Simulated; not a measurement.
# Sb4S4, r2SCAN: a self-consistent calculation at fixed positions

Program: an electronic-structure code (development build), plane waves with its own PAW datasets. The cell is a known structure type with other elements put in, at an estimated volume. It was generated, and needn't be a real material.

## Input

Lengths are in Å, energies in eV and positions fractional. Keys for the starting density, mixing and convergence are left out.

```yaml
crystal:
  lattice:
    - [-3.879859, 3.879859, 3.372381]
    - [3.879859, -3.879859, 3.372381]
    - [3.879859, 3.879859, -3.372381]
  atoms:
    - { symbol: Sb, position: [0.25, 0.25, 0.0] }
    - { symbol: Sb, position: [0.75, 0.75, 0.0] }
    - { symbol: Sb, position: [0.75, 0.25, 0.5] }
    - { symbol: Sb, position: [0.25, 0.75, 0.5] }
    - { symbol: S, position: [0.6784, 0.1784, 0.8568] }
    - { symbol: S, position: [0.1784, 0.3216, 0.5] }
    - { symbol: S, position: [0.3216, 0.8216, 0.1432] }
    - { symbol: S, position: [0.8216, 0.6784, 0.5] }
kpoints:
  mp_grid: { grid: [4, 4, 4], shift: [0.5, 0.5, 0.5] }
magnetization:
  spin_polarized: false
scf:
  occupations: { method: fermi_dirac }
  lower_state_search: "off"
hamiltonian:
  pseudopotentials: { kind: paw }
  xc: r2scan
basis:
  ecutwfc: 500
```

## Result

- Free energy: -29616.7547 eV per cell, -3702.0943 eV per atom (its zero depends on the PAW datasets)
- Energy extrapolated to zero smearing: -29616.6830 eV per cell
- Valence electrons: 84
- k-points at the start of the run: 11
- Spin: not polarised

Electrons near each atom are the smooth valence density's integral over a sphere (radii in Å: Sb 1.40, S 1.32). The spheres may overlap, only waves up to 11 Å⁻¹ are summed, and the values aren't ionic charges.

| Atom | Electrons |
|---|---|
| Sb 1 | 12.78 |
| Sb 2 | 12.78 |
| Sb 3 | 12.99 |
| Sb 4 | 12.99 |
| S 5 | 5.21 |
| S 6 | 5.21 |
| S 7 | 5.21 |
| S 8 | 5.21 |

Long-wave Fourier components of the smooth valence density, as its integral over the cell times exp(-iG·r), in electrons:

| h k l | d, Å | Re | Im |
|---|---|---|---|
| 0 0 1 | 5.487 | -3.34 | 0.00 |
| 1 -1 0 | 5.487 | -3.34 | 0.00 |
| 1 -1 1 | 3.880 | 33.0 | 0.00 |
| 1 -1 -1 | 3.880 | 33.0 | 0.00 |
| 1 1 -1 | 3.372 | -25.9 | 0.00 |
| 0 1 1 | 3.086 | 7.80 | 0.00 |
| 0 1 -2 | 3.086 | -7.80 | 0.00 |
| 1 0 1 | 3.086 | -7.80 | 0.00 |
| 1 0 -2 | 3.086 | 7.80 | 0.00 |
| 1 -2 0 | 3.086 | -7.80 | 0.00 |
| 1 -2 1 | 3.086 | 7.80 | 0.00 |
| 2 -1 0 | 3.086 | 7.80 | 0.00 |
| 2 -1 -1 | 3.086 | -7.80 | 0.00 |
| 0 2 -1 | 2.873 | -1.72 | 0.00 |

This state isn't known to be the ground state.
